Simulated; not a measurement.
# Ni3Se2Pb2, PBE: a self-consistent calculation at fixed positions

Program: an electronic-structure code (development build), plane waves with its own PAW datasets. The cell is strained, with displaced atoms. It was generated, and needn't be a real material.

## Input

Lengths are in Å, energies in eV and positions fractional. Keys for the starting density, mixing and convergence are left out.

```yaml
crystal:
  lattice:
    - [2.815356, 4.784851, 0.02909]
    - [-2.850497, 4.805139, 0.053874]
    - [-0.009299, -3.156053, 4.747172]
  atoms:
    - { symbol: Ni, position: [9.8e-05, 0.001422, 0.504023] }
    - { symbol: Ni, position: [0.504784, 0.986827, 0.487477] }
    - { symbol: Ni, position: [0.006392, 0.492096, 0.490655] }
    - { symbol: Se, position: [0.290369, 0.268916, 0.839545] }
    - { symbol: Se, position: [0.710453, 0.733129, 0.15635] }
    - { symbol: Pb, position: [0.505397, 0.507297, 0.506513] }
    - { symbol: Pb, position: [0.999308, 0.990097, 0.994212] }
kpoints:
  mp_grid: { grid: [4, 4, 4], shift: [0.5, 0.5, 0.5] }
magnetization:
  spin_polarized: false
scf:
  occupations: { method: fermi_dirac }
  lower_state_search: "off"
hamiltonian:
  pseudopotentials: { kind: paw }
  xc: pbe
basis:
  ecutwfc: 420
```

## Result

- Free energy: -52271.7428 eV per cell, -7467.3918 eV per atom (its zero depends on the PAW datasets)
- Energy extrapolated to zero smearing: -52271.6781 eV per cell
- Valence electrons: 114
- k-points at the start of the run: 32
- Spin: not polarised

Electrons near each atom are the smooth valence density's integral over a sphere (radii in Å: Ni 1.38, Se 1.40, Pb 1.40). The spheres may overlap, only waves up to 11 Å⁻¹ are summed, and the values aren't ionic charges.

| Atom | Electrons |
|---|---|
| Ni 1 | 17.79 |
| Ni 2 | 17.84 |
| Ni 3 | 17.69 |
| Se 4 | 15.17 |
| Se 5 | 15.26 |
| Pb 6 | 12.02 |
| Pb 7 | 11.95 |

Long-wave Fourier components of the smooth valence density, as its integral over the cell times exp(-iG·r), in electrons:

| h k l | d, Å | Re | Im |
|---|---|---|---|
| 0 0 1 | 4.774 | -33.2 | -0.79 |
| 0 1 0 | 4.654 | 12.8 | 1.52 |
| 1 0 0 | 4.606 | 9.22 | 0.24 |
| 1 1 -1 | 4.523 | 10.2 | -0.61 |
| 1 0 -1 | 4.021 | -20.2 | -0.40 |
| 1 1 0 | 4.016 | -19.9 | -1.01 |
| 0 1 -1 | 4.010 | -18.8 | 0.18 |
| 0 1 1 | 2.912 | 17.5 | -0.08 |
| 1 0 1 | 2.885 | 15.2 | 0.66 |
| 1 1 -2 | 2.846 | 15.7 | 2.83 |
| 1 -1 0 | 2.833 | 21.6 | 2.56 |
| 1 2 -1 | 2.792 | 21.1 | 0.14 |
| 2 1 -1 | 2.775 | 21.1 | -1.39 |
| 1 1 1 | 2.478 | -3.27 | 4.15 |

This state isn't known to be the ground state.
